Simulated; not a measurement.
# Rb4Y4Ga4, a composed functional: a self-consistent calculation at fixed positions

Program: an electronic-structure code (development build), plane waves with its own PAW datasets. The cell is a known structure type with other elements put in, at an estimated volume, with no exact symmetry. It was generated, and needn't be a real material.

## Input

Lengths are in Å, energies in eV and positions fractional. Keys for the starting density, mixing and convergence are left out.

```yaml
crystal:
  lattice:
    - [7.83699025, 0.04155152, 0.04470646]
    - [0.02827507, 5.36110546, -0.02342427]
    - [0.04899366, -0.0377237, 8.61675845]
  atoms:
    - { symbol: Rb, position: [0.572665, 0.253305, 0.162357] }
    - { symbol: Rb, position: [0.940644, 0.754338, 0.647015] }
    - { symbol: Rb, position: [0.070114, 0.246218, 0.323292] }
    - { symbol: Rb, position: [0.443556, 0.788877, 0.854413] }
    - { symbol: "Y", position: [0.201472, 0.243183, 0.946552] }
    - { symbol: "Y", position: [0.313141, 0.781621, 0.460637] }
    - { symbol: "Y", position: [0.677509, 0.268247, 0.541541] }
    - { symbol: "Y", position: [0.782022, 0.754626, 0.038955] }
    - { symbol: Ga, position: [0.584922, 0.227036, 0.833241] }
    - { symbol: Ga, position: [0.886125, 0.787705, 0.302919] }
    - { symbol: Ga, position: [0.129421, 0.199702, 0.650329] }
    - { symbol: Ga, position: [0.37715, 0.718075, 0.173646] }
kpoints:
  mp_grid: { grid: [3, 4, 2], shift: [0.0, 0.0, 0.0] }
magnetization:
  spin_polarized: false
scf:
  occupations: { method: fermi_dirac, width: 0.0705 }
  lower_state_search: "off"
hamiltonian:
  pseudopotentials: { kind: paw }
  xc:
    exchange: { pbe: { weight: 1.0, kappa: 0.497, mu: 0.2491 } }
    correlation: pbesol
basis:
  ecutwfc: 420
```

## Result

- Free energy: -43751.7525 eV per cell, -3645.9794 eV per atom (its zero depends on the PAW datasets)
- Energy extrapolated to zero smearing: -43751.6375 eV per cell
- Valence electrons: 132
- k-points at the start of the run: 14
- Spin: not polarised

Electrons near each atom are the smooth valence density's integral over a sphere (radii in Å: Rb 1.40, Y 1.40, Ga 1.40). The spheres may overlap, only waves up to 11 Å⁻¹ are summed, and the values aren't ionic charges.

| Atom | Electrons |
|---|---|
| Rb 1 | 7.61 |
| Rb 2 | 7.58 |
| Rb 3 | 7.60 |
| Rb 4 | 7.68 |
| Y 5 | 8.90 |
| Y 6 | 8.94 |
| Y 7 | 8.87 |
| Y 8 | 8.99 |
| Ga 9 | 12.15 |
| Ga 10 | 12.10 |
| Ga 11 | 12.07 |
| Ga 12 | 12.10 |

Long-wave Fourier components of the smooth valence density, as its integral over the cell times exp(-iG·r), in electrons:

| h k l | d, Å | Re | Im |
|---|---|---|---|
| 0 0 1 | 8.616 | 1.08 | -2.22 |
| 1 0 0 | 7.836 | -4.81 | -2.94 |
| 1 0 1 | 5.831 | -17.2 | -0.87 |
| 1 0 -1 | 5.764 | -21.9 | 5.48 |
| 0 1 0 | 5.361 | 8.82 | -0.16 |
| 0 1 -1 | 4.570 | -27.9 | -2.53 |
| 0 1 1 | 4.534 | 22.9 | 6.29 |
| 1 1 0 | 4.447 | 0.77 | 1.10 |
| 1 -1 0 | 4.403 | 6.11 | -3.49 |
| 0 0 2 | 4.308 | -8.41 | -2.72 |
| 1 1 -1 | 3.953 | -11.9 | 8.78 |
| 1 1 1 | 3.950 | -7.69 | -1.38 |
| 1 -1 1 | 3.942 | 11.6 | 1.79 |
| 2 0 0 | 3.918 | 0.54 | -1.82 |

This state isn't known to be the ground state.
